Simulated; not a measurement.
# Ni4Y2, r2SCAN: a self-consistent calculation at fixed positions

Program: an electronic-structure code (development build), plane waves with its own PAW datasets. The cell is a known structure type with other elements put in, then strained and with its atoms displaced. It was generated, and needn't be a real material.

## Input

Lengths are in Å, energies in eV and positions fractional. Keys for the starting density, mixing and convergence are left out.

```yaml
crystal:
  lattice:
    - [-0.009018, 3.612336, 3.624647]
    - [3.492674, 0.096211, 3.519418]
    - [3.513117, 3.52755, 0.075768]
  atoms:
    - { symbol: Ni, position: [0.603934, 0.616348, 0.644046] }
    - { symbol: Ni, position: [0.104414, 0.633985, 0.614655] }
    - { symbol: Ni, position: [0.604073, 0.60369, 0.177849] }
    - { symbol: Ni, position: [0.627918, 0.123522, 0.60654] }
    - { symbol: "Y", position: [0.93884, 0.059056, 0.99513] }
    - { symbol: "Y", position: [0.220329, 0.288175, 0.260711] }
kpoints:
  mp_grid: { grid: [4, 5, 5], shift: [0.5, 0.0, 0.5] }
magnetization:
  spin_polarized: false
scf:
  occupations: { method: gaussian, width: 0.1633 }
  lower_state_search: "off"
hamiltonian:
  pseudopotentials: { kind: paw }
  xc: r2scan
basis:
  ecutwfc: 500
```

## Result

- Free energy: -31102.1192 eV per cell, -5183.6865 eV per atom (its zero depends on the PAW datasets)
- Energy extrapolated to zero smearing: -31102.1038 eV per cell
- Valence electrons: 94
- k-points at the start of the run: 50
- Spin: not polarised

Electrons near each atom are the smooth valence density's integral over a sphere (radii in Å: Ni 1.38, Y 1.40). The spheres may overlap, only waves up to 11 Å⁻¹ are summed, and the values aren't ionic charges.

| Atom | Electrons |
|---|---|
| Ni 1 | 17.99 |
| Ni 2 | 17.95 |
| Ni 3 | 18.02 |
| Ni 4 | 18.02 |
| Y 5 | 9.19 |
| Y 6 | 9.11 |

Long-wave Fourier components of the smooth valence density, as its integral over the cell times exp(-iG·r), in electrons:

| h k l | d, Å | Re | Im |
|---|---|---|---|
| 1 0 0 | 4.141 | -15.1 | 16.2 |
| 1 1 1 | 4.127 | -12.5 | -15.5 |
| 0 0 1 | 4.011 | -19.8 | 11.1 |
| 0 1 0 | 3.980 | -18.0 | 10.9 |
| 1 1 0 | 3.531 | 5.66 | 1.15 |
| 1 0 1 | 3.518 | 1.20 | 1.27 |
| 0 1 1 | 3.507 | 0.15 | -0.57 |
| 2 1 1 | 2.559 | 8.73 | -1.81 |
| 1 0 -1 | 2.499 | 8.64 | -2.41 |
| 1 1 2 | 2.488 | 8.51 | 10.2 |
| 1 -1 0 | 2.479 | 6.83 | 3.47 |
| 1 2 1 | 2.478 | 7.76 | -3.83 |
| 0 1 -1 | 2.431 | 8.61 | -5.72 |
| 2 1 0 | 2.162 | 9.88 | 26.5 |

This state isn't known to be the ground state.
